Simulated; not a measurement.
# Ag2Ge2Ca, a composed functional: a self-consistent calculation at fixed positions

Program: an electronic-structure code (development build), plane waves with its own PAW datasets. The cell is disordered. It was generated, and needn't be a real material.

## Input

Lengths are in Å, energies in eV and positions fractional. Keys for the starting density, mixing and convergence are left out.

```yaml
crystal:
  lattice:
    - [4.500852, 0.276073, -0.609192]
    - [0.340597, 5.098857, 0.176143]
    - [0.605973, -0.296167, 4.838333]
  atoms:
    - { symbol: Ag, position: [0.9057, 0.395856, 0.161878] }
    - { symbol: Ag, position: [0.4314, 0.232286, 0.468898] }
    - { symbol: Ge, position: [0.070925, 0.660906, 0.584706] }
    - { symbol: Ge, position: [0.808459, 0.02194, 0.835377] }
    - { symbol: Ca, position: [0.353689, 0.779062, 0.086466] }
kpoints:
  mp_grid: { grid: [4, 4, 4], shift: [0.0, 0.5, 0.0] }
magnetization:
  spin_polarized: false
scf:
  occupations: { method: fermi_dirac }
  lower_state_search: "off"
hamiltonian:
  pseudopotentials: { kind: paw }
  xc: { exchange: r2scan, correlation: pbesol }
basis:
  ecutwfc: 500
```

## Result

- Free energy: -25665.6301 eV per cell, -5133.1260 eV per atom (its zero depends on the PAW datasets)
- Energy extrapolated to zero smearing: -25665.5983 eV per cell
- Valence electrons: 76
- k-points at the start of the run: 32
- Spin: not polarised

Electrons near each atom are the smooth valence density's integral over a sphere (radii in Å: Ag 1.40, Ge 1.40, Ca 1.40). The spheres may overlap, only waves up to 11 Å⁻¹ are summed, and the values aren't ionic charges.

| Atom | Electrons |
|---|---|
| Ag 1 | 18.14 |
| Ag 2 | 18.09 |
| Ge 3 | 12.97 |
| Ge 4 | 13.00 |
| Ca 5 | 8.49 |

Long-wave Fourier components of the smooth valence density, as its integral over the cell times exp(-iG·r), in electrons:

| h k l | d, Å | Re | Im |
|---|---|---|---|
| 0 1 0 | 5.074 | -4.13 | -9.90 |
| 0 0 1 | 4.884 | -4.99 | -4.40 |
| 1 0 0 | 4.516 | 9.02 | 2.23 |
| 1 1 0 | 3.598 | -3.59 | 13.9 |
| 0 1 -1 | 3.548 | 13.9 | -8.70 |
| 0 1 1 | 3.490 | -6.22 | 20.6 |
| 1 0 -1 | 3.335 | 11.9 | 11.6 |
| 1 0 1 | 3.297 | 5.76 | 16.5 |
| 1 -1 0 | 3.187 | -20.4 | -4.67 |
| 1 1 -1 | 2.926 | 32.6 | -30.1 |
| 1 1 1 | 2.868 | -11.2 | -17.6 |
| 1 -1 1 | 2.672 | -11.3 | 31.0 |
| 1 -1 -1 | 2.666 | -0.43 | 12.3 |
| 0 2 0 | 2.537 | -7.80 | -0.30 |

This state isn't known to be the ground state.
